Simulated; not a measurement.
# Tl6Y6Mg6Si, a composed functional: a self-consistent calculation at fixed positions

Program: an electronic-structure code (development build), plane waves with its own PAW datasets. The cell is a crystal's, with a point defect. It was generated, and needn't be a real material.

## Input

Lengths are in Å, energies in eV and positions fractional. Keys for the starting density, mixing and convergence are left out.

```yaml
crystal:
  lattice:
    - [3.946131, 6.516007, -0.152251]
    - [-3.720407, 6.277966, 4.563121]
    - [3.623028, -6.437183, 4.708694]
  atoms:
    - { symbol: Tl, position: [0.343772, 0.400914, 0.082932] }
    - { symbol: Tl, position: [0.325085, 0.904742, 0.576244] }
    - { symbol: Tl, position: [0.652097, 0.075321, 0.406183] }
    - { symbol: Tl, position: [0.656103, 0.58053, 0.903735] }
    - { symbol: "Y", position: [0.573677, 0.713558, 0.271029] }
    - { symbol: "Y", position: [0.545666, 0.202864, 0.768593] }
    - { symbol: "Y", position: [0.441972, 0.017623, 0.015008] }
    - { symbol: "Y", position: [0.425545, 0.496299, 0.48598] }
    - { symbol: "Y", position: [0.981854, 0.777433, 0.205019] }
    - { symbol: "Y", position: [0.029094, 0.299757, 0.744631] }
    - { symbol: Tl, position: [0.006175, 0.009508, 0.005616] }
    - { symbol: Tl, position: [0.991664, 0.505552, 0.501356] }
    - { symbol: Mg, position: [0.247307, 0.11516, 0.366624] }
    - { symbol: Mg, position: [0.220778, 0.637156, 0.875778] }
    - { symbol: Mg, position: [0.754242, 0.256916, 0.253559] }
    - { symbol: Mg, position: [0.753625, 0.758139, 0.755787] }
    - { symbol: Mg, position: [0.014878, 0.374371, 0.11366] }
    - { symbol: Mg, position: [0.012186, 0.8843, 0.633787] }
    - { symbol: Si, position: [0.984236, 0.100087, 0.371054] }
kpoints:
  mp_grid: { grid: [3, 3, 3], shift: [0.0, 0.5, 0.5] }
magnetization:
  spin_polarized: false
scf:
  occupations: { method: fermi_dirac, width: 0.118 }
  lower_state_search: "off"
hamiltonian:
  pseudopotentials: { kind: paw }
  xc: { exchange: { rpw86: 0.77, rpbe: 0.23 }, correlation: lyp }
basis:
  ecutwfc: 420
```

## Result

- Free energy: -104489.2333 eV per cell, -5499.4333 eV per atom (its zero depends on the PAW datasets)
- Energy extrapolated to zero smearing: -104489.0260 eV per cell
- Valence electrons: 208
- k-points at the start of the run: 14
- Spin: not polarised

Electrons near each atom are the smooth valence density's integral over a sphere (radii in Å: Tl 1.40, Y 1.40, Mg 1.40, Si 1.40). The spheres may overlap, only waves up to 11 Å⁻¹ are summed, and the values aren't ionic charges.

| Atom | Electrons |
|---|---|
| Tl 1 | 11.65 |
| Tl 2 | 11.58 |
| Tl 3 | 11.59 |
| Tl 4 | 11.53 |
| Y 5 | 8.85 |
| Y 6 | 8.85 |
| Y 7 | 8.90 |
| Y 8 | 8.84 |
| Y 9 | 9.01 |
| Y 10 | 8.93 |
| Tl 11 | 11.49 |
| Tl 12 | 11.48 |
| Mg 13 | 9.39 |
| Mg 14 | 8.99 |
| Mg 15 | 9.51 |
| Mg 16 | 8.98 |
| Mg 17 | 9.05 |
| Mg 18 | 9.01 |
| Si 19 | 4.05 |

Long-wave Fourier components of the smooth valence density, as its integral over the cell times exp(-iG·r), in electrons:

| h k l | d, Å | Re | Im |
|---|---|---|---|
| 0 0 1 | 7.520 | 0.92 | -3.90 |
| 0 1 0 | 7.519 | 3.66 | -2.44 |
| 1 0 0 | 6.673 | 6.33 | -3.11 |
| 0 1 -1 | 6.434 | 4.21 | 1.50 |
| 1 1 -1 | 6.430 | 0.29 | 4.13 |
| 1 0 -1 | 5.998 | -1.84 | -0.99 |
| 1 1 0 | 5.767 | -3.54 | 0.32 |
| 0 1 1 | 4.633 | -26.6 | -4.63 |
| 1 -1 0 | 4.462 | 3.32 | -2.09 |
| 1 0 1 | 4.365 | 3.36 | 1.46 |
| 1 1 -2 | 4.316 | -0.76 | -2.15 |
| 1 2 -1 | 4.227 | 5.16 | 0.76 |
| 0 1 -2 | 3.893 | -2.85 | 0.20 |
| 0 2 -1 | 3.892 | -2.19 | 1.51 |

This state isn't known to be the ground state.
